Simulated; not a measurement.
# EuAu3Ni, PBE: a self-consistent calculation at fixed positions

Program: an electronic-structure code (development build), plane waves with its own PAW datasets. The cell is a known structure type with other elements put in, at an estimated volume. It was generated, and needn't be a real material.

## Input

Lengths are in Å, energies in eV and positions fractional. Keys for the starting density, mixing and convergence are left out.

```yaml
crystal:
  lattice:
    - [4.405865, 0.0, 0.0]
    - [0.0, 4.405865, 0.0]
    - [0.0, 0.0, 4.405865]
  atoms:
    - { symbol: Eu, position: [0.0, 0.0, 0.0] }
    - { symbol: Au, position: [0.0, 0.5, 0.5] }
    - { symbol: Au, position: [0.5, 0.0, 0.5] }
    - { symbol: Au, position: [0.5, 0.5, 0.0] }
    - { symbol: Ni, position: [0.5, 0.5, 0.5] }
kpoints:
  mp_grid: { grid: [4, 4, 4], shift: [0.0, 0.0, 0.0] }
magnetization:
  spin_polarized: false
scf:
  occupations: { method: fermi_dirac }
  lower_state_search: "off"
hamiltonian:
  pseudopotentials: { kind: paw }
  xc: pbe
basis:
  ecutwfc: 420
```

## Result

- Free energy: -54045.5498 eV per cell, -10809.1100 eV per atom (its zero depends on the PAW datasets)
- Energy extrapolated to zero smearing: -54045.0513 eV per cell
- Valence electrons: 92
- k-points at the start of the run: 10
- Spin: not polarised

Electrons near each atom are the smooth valence density's integral over a sphere (radii in Å: Eu 1.40, Au 1.40, Ni 1.38). The spheres may overlap, only waves up to 11 Å⁻¹ are summed, and the values aren't ionic charges.

| Atom | Electrons |
|---|---|
| Eu 1 | 14.78 |
| Au 2 | 18.25 |
| Au 3 | 18.25 |
| Au 4 | 18.25 |
| Ni 5 | 19.58 |

Long-wave Fourier components of the smooth valence density, as its integral over the cell times exp(-iG·r), in electrons:

| h k l | d, Å | Re | Im |
|---|---|---|---|
| 0 0 1 | 4.406 | -18.1 | 0.00 |
| 0 1 0 | 4.406 | -18.1 | 0.00 |
| 1 0 0 | 4.406 | -18.1 | 0.00 |
| 0 1 1 | 3.115 | 11.7 | 0.00 |
| 0 1 -1 | 3.115 | 11.7 | 0.00 |
| 1 0 1 | 3.115 | 11.7 | 0.00 |
| 1 0 -1 | 3.115 | 11.7 | 0.00 |
| 1 1 0 | 3.115 | 11.7 | 0.00 |
| 1 -1 0 | 3.115 | 11.7 | 0.00 |
| 1 1 1 | 2.544 | 25.4 | 0.00 |
| 1 1 -1 | 2.544 | 25.4 | 0.00 |
| 1 -1 1 | 2.544 | 25.4 | 0.00 |
| 1 -1 -1 | 2.544 | 25.4 | 0.00 |
| 0 0 2 | 2.203 | 42.7 | 0.00 |

This state isn't known to be the ground state.
